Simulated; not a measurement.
# SnTl2As2S6, LDA: a self-consistent calculation at fixed positions

Program: an electronic-structure code (development build), plane waves with its own PAW datasets. The cell matches entry 9012866 of the Crystallography Open Database, at 0.974 times its volume per atom.

## Input

Lengths are in Å, energies in eV and positions fractional. Keys for the starting density, mixing and convergence are left out.

```yaml
crystal:
  lattice:
    - [6.621334, 0.0, 0.0]
    - [-3.310667, 5.734244, 0.0]
    - [0.0, 0.0, 7.101084]
  atoms:
    - { symbol: Sn, position: [0.0, 0.0, 0.0] }
    - { symbol: Tl, position: [0.33333, 0.66667, 0.3823] }
    - { symbol: Tl, position: [0.66667, 0.33333, 0.6177] }
    - { symbol: As, position: [0.33333, 0.66667, 0.9266] }
    - { symbol: As, position: [0.66667, 0.33333, 0.0734] }
    - { symbol: S, position: [0.2051, 0.3346, 0.7684] }
    - { symbol: S, position: [0.6654, 0.8705, 0.7684] }
    - { symbol: S, position: [0.1295, 0.7949, 0.7684] }
    - { symbol: S, position: [0.7949, 0.6654, 0.2316] }
    - { symbol: S, position: [0.3346, 0.1295, 0.2316] }
    - { symbol: S, position: [0.8705, 0.2051, 0.2316] }
kpoints:
  mp_grid: { grid: [3, 3, 3], shift: [0.0, 0.0, 0.5] }
magnetization:
  spin_polarized: false
scf:
  occupations: { method: fermi_dirac }
  lower_state_search: "off"
hamiltonian:
  pseudopotentials: { kind: paw }
  xc: lda
basis:
  ecutwfc: 420
```

## Result

- Free energy: -42940.1944 eV per cell, -3903.6540 eV per atom (its zero depends on the PAW datasets)
- Energy extrapolated to zero smearing: -42940.1930 eV per cell
- Valence electrons: 106
- k-points at the start of the run: 8
- Spin: not polarised

Electrons near each atom are the smooth valence density's integral over a sphere (radii in Å: Sn 1.40, Tl 1.40, As 1.40, S 1.32). The spheres may overlap, only waves up to 11 Å⁻¹ are summed, and the values aren't ionic charges.

| Atom | Electrons |
|---|---|
| Sn 1 | 12.35 |
| Tl 2 | 11.14 |
| Tl 3 | 11.14 |
| As 4 | 14.28 |
| As 5 | 14.28 |
| S 6 | 5.33 |
| S 7 | 5.33 |
| S 8 | 5.33 |
| S 9 | 5.33 |
| S 10 | 5.33 |
| S 11 | 5.33 |

Long-wave Fourier components of the smooth valence density, as its integral over the cell times exp(-iG·r), in electrons:

| h k l | d, Å | Re | Im |
|---|---|---|---|
| 0 0 1 | 7.101 | 23.7 | 0.00 |
| 0 1 0 | 5.734 | -7.70 | 0.00 |
| 1 0 0 | 5.734 | -7.70 | 0.00 |
| 1 -1 0 | 5.734 | -7.70 | 0.00 |
| 0 1 1 | 4.461 | 2.03 | 0.00 |
| 0 1 -1 | 4.461 | 12.1 | 0.00 |
| 1 0 1 | 4.461 | 12.1 | 0.00 |
| 1 0 -1 | 4.461 | 2.03 | 0.00 |
| 1 -1 1 | 4.461 | 2.03 | 0.00 |
| 1 -1 -1 | 4.461 | 12.1 | 0.00 |
| 0 0 2 | 3.550 | 4.49 | 0.00 |
| 1 1 0 | 3.311 | 38.5 | 0.00 |
| 1 -2 0 | 3.311 | 38.5 | 0.00 |
| 2 -1 0 | 3.311 | 38.5 | 0.00 |

This state isn't known to be the ground state.
